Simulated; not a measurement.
# Se4Al2Cu2, r2SCAN: a self-consistent calculation at fixed positions

Program: an electronic-structure code (development build), plane waves with its own PAW datasets. The cell is a known structure type with other elements put in, at an estimated volume. It was generated, and needn't be a real material.

## Input

Lengths are in Å, energies in eV and positions fractional. Keys for the starting density, mixing and convergence are left out.

```yaml
crystal:
  lattice:
    - [0.0, 5.609567, 0.0]
    - [5.609567, 0.0, 0.0]
    - [2.804784, 2.804784, -5.501853]
  atoms:
    - { symbol: Se, position: [0.375, 0.395, 0.75] }
    - { symbol: Se, position: [0.605, 0.125, 0.25] }
    - { symbol: Se, position: [0.875, 0.855, 0.75] }
    - { symbol: Se, position: [0.145, 0.625, 0.25] }
    - { symbol: Al, position: [0.5, 0.5, 0.0] }
    - { symbol: Al, position: [0.25, 0.75, 0.5] }
    - { symbol: Cu, position: [0.0, 0.0, 0.0] }
    - { symbol: Cu, position: [0.75, 0.25, 0.5] }
kpoints:
  mp_grid: { grid: [4, 4, 3], shift: [0.0, 0.0, 0.5] }
magnetization:
  spin_polarized: false
scf:
  occupations: { method: fermi_dirac, width: 0.1165 }
  lower_state_search: "off"
hamiltonian:
  pseudopotentials: { kind: paw }
  xc: r2scan
basis:
  ecutwfc: 500
```

## Result

- Free energy: -36261.6452 eV per cell, -4532.7056 eV per atom (its zero depends on the PAW datasets)
- Energy extrapolated to zero smearing: -36261.6452 eV per cell
- Valence electrons: 108
- k-points at the start of the run: 17
- Spin: not polarised

Electrons near each atom are the smooth valence density's integral over a sphere (radii in Å: Se 1.40, Al 1.40, Cu 1.40). The spheres may overlap, only waves up to 11 Å⁻¹ are summed, and the values aren't ionic charges.

| Atom | Electrons |
|---|---|
| Se 1 | 15.27 |
| Se 2 | 15.27 |
| Se 3 | 15.27 |
| Se 4 | 15.27 |
| Al 5 | 2.35 |
| Al 6 | 2.35 |
| Cu 7 | 18.43 |
| Cu 8 | 18.43 |

Long-wave Fourier components of the smooth valence density, as its integral over the cell times exp(-iG·r), in electrons:

| h k l | d, Å | Re | Im |
|---|---|---|---|
| 0 1 0 | 4.998 | 13.1 | -13.1 |
| 1 0 0 | 4.998 | 13.1 | 13.1 |
| 0 1 1 | 4.998 | 13.1 | 13.1 |
| 1 0 1 | 4.998 | 13.1 | -13.1 |
| 1 1 0 | 3.218 | 31.2 | 45.3 |
| 1 -1 1 | 3.218 | 31.2 | 45.3 |
| 1 -1 -1 | 3.218 | 31.2 | -45.3 |
| 1 1 2 | 3.218 | 31.2 | -45.3 |
| 0 1 2 | 3.070 | 16.3 | -16.3 |
| 0 1 -1 | 3.070 | 16.3 | 16.3 |
| 1 0 2 | 3.070 | 16.3 | 16.3 |
| 1 0 -1 | 3.070 | 16.3 | -16.3 |
| 0 2 1 | 2.805 | -12.1 | 0.00 |
| 2 0 1 | 2.805 | -12.1 | 0.00 |

This state isn't known to be the ground state.
